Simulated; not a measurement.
# BaSm2CoO5, PBE: a self-consistent calculation at fixed positions

Program: an electronic-structure code (development build), plane waves with its own PAW datasets. The cell is strained, with displaced atoms. It was generated, and needn't be a real material.

## Input

Lengths are in Å, energies in eV and positions fractional. Keys for the starting density, mixing and convergence are left out.

```yaml
crystal:
  lattice:
    - [0.059024, 5.966685, 0.034618]
    - [3.781622, 0.037876, 0.031248]
    - [1.872053, 2.967965, -5.804842]
  atoms:
    - { symbol: Ba, position: [0.002475, 0.024402, 0.984417] }
    - { symbol: Sm, position: [0.683664, 0.208326, 0.615614] }
    - { symbol: Sm, position: [0.285997, 0.816999, 0.399909] }
    - { symbol: Co, position: [0.502656, 0.483332, 0.006308] }
    - { symbol: O, position: [0.478196, 0.012336, 0.996442] }
    - { symbol: O, position: [0.124149, 0.368791, 0.311435] }
    - { symbol: O, position: [0.583408, 0.380931, 0.293792] }
    - { symbol: O, position: [0.89825, 0.640895, 0.692143] }
    - { symbol: O, position: [0.403915, 0.640613, 0.696822] }
kpoints:
  mp_grid: { grid: [4, 5, 3], shift: [0.0, 0.0, 0.0] }
magnetization:
  spin_polarized: false
scf:
  occupations: { method: fermi_dirac }
  lower_state_search: "off"
hamiltonian:
  pseudopotentials: { kind: paw }
  xc: pbe
basis:
  ecutwfc: 420
```

## Result

- Free energy: -30402.8267 eV per cell, -3378.0919 eV per atom (its zero depends on the PAW datasets)
- Energy extrapolated to zero smearing: -30402.0863 eV per cell
- Valence electrons: 89
- k-points at the start of the run: 31
- Spin: not polarised

Electrons near each atom are the smooth valence density's integral over a sphere (radii in Å: Ba 1.40, Sm 1.40, Co 1.39, O 0.95). The spheres may overlap, only waves up to 11 Å⁻¹ are summed, and the values aren't ionic charges.

| Atom | Electrons |
|---|---|
| Ba 1 | 7.35 |
| Sm 2 | 13.83 |
| Sm 3 | 13.88 |
| Co 4 | 17.02 |
| O 5 | 5.77 |
| O 6 | 5.62 |
| O 7 | 5.60 |
| O 8 | 5.62 |
| O 9 | 5.62 |

Long-wave Fourier components of the smooth valence density, as its integral over the cell times exp(-iG·r), in electrons:

| h k l | d, Å | Re | Im |
|---|---|---|---|
| 0 0 1 | 5.837 | 0.22 | 1.16 |
| 1 0 0 | 5.337 | -22.9 | -2.36 |
| 1 0 1 | 5.288 | -24.1 | 1.52 |
| 0 1 0 | 3.614 | -10.7 | -2.40 |
| 0 1 1 | 3.580 | -6.96 | -1.88 |
| 1 0 -1 | 3.276 | 2.56 | 0.80 |
| 1 0 2 | 3.242 | 4.94 | 1.51 |
| 1 1 1 | 3.222 | -4.85 | 0.35 |
| 1 -1 0 | 3.165 | -4.42 | -5.04 |
| 2 0 1 | 2.983 | 19.5 | 3.44 |
| 0 0 2 | 2.918 | 9.75 | -0.78 |
| 1 1 0 | 2.845 | 23.7 | 1.12 |
| 1 1 2 | 2.797 | 22.3 | -2.42 |
| 1 -1 1 | 2.791 | 22.5 | -2.31 |

This state isn't known to be the ground state.
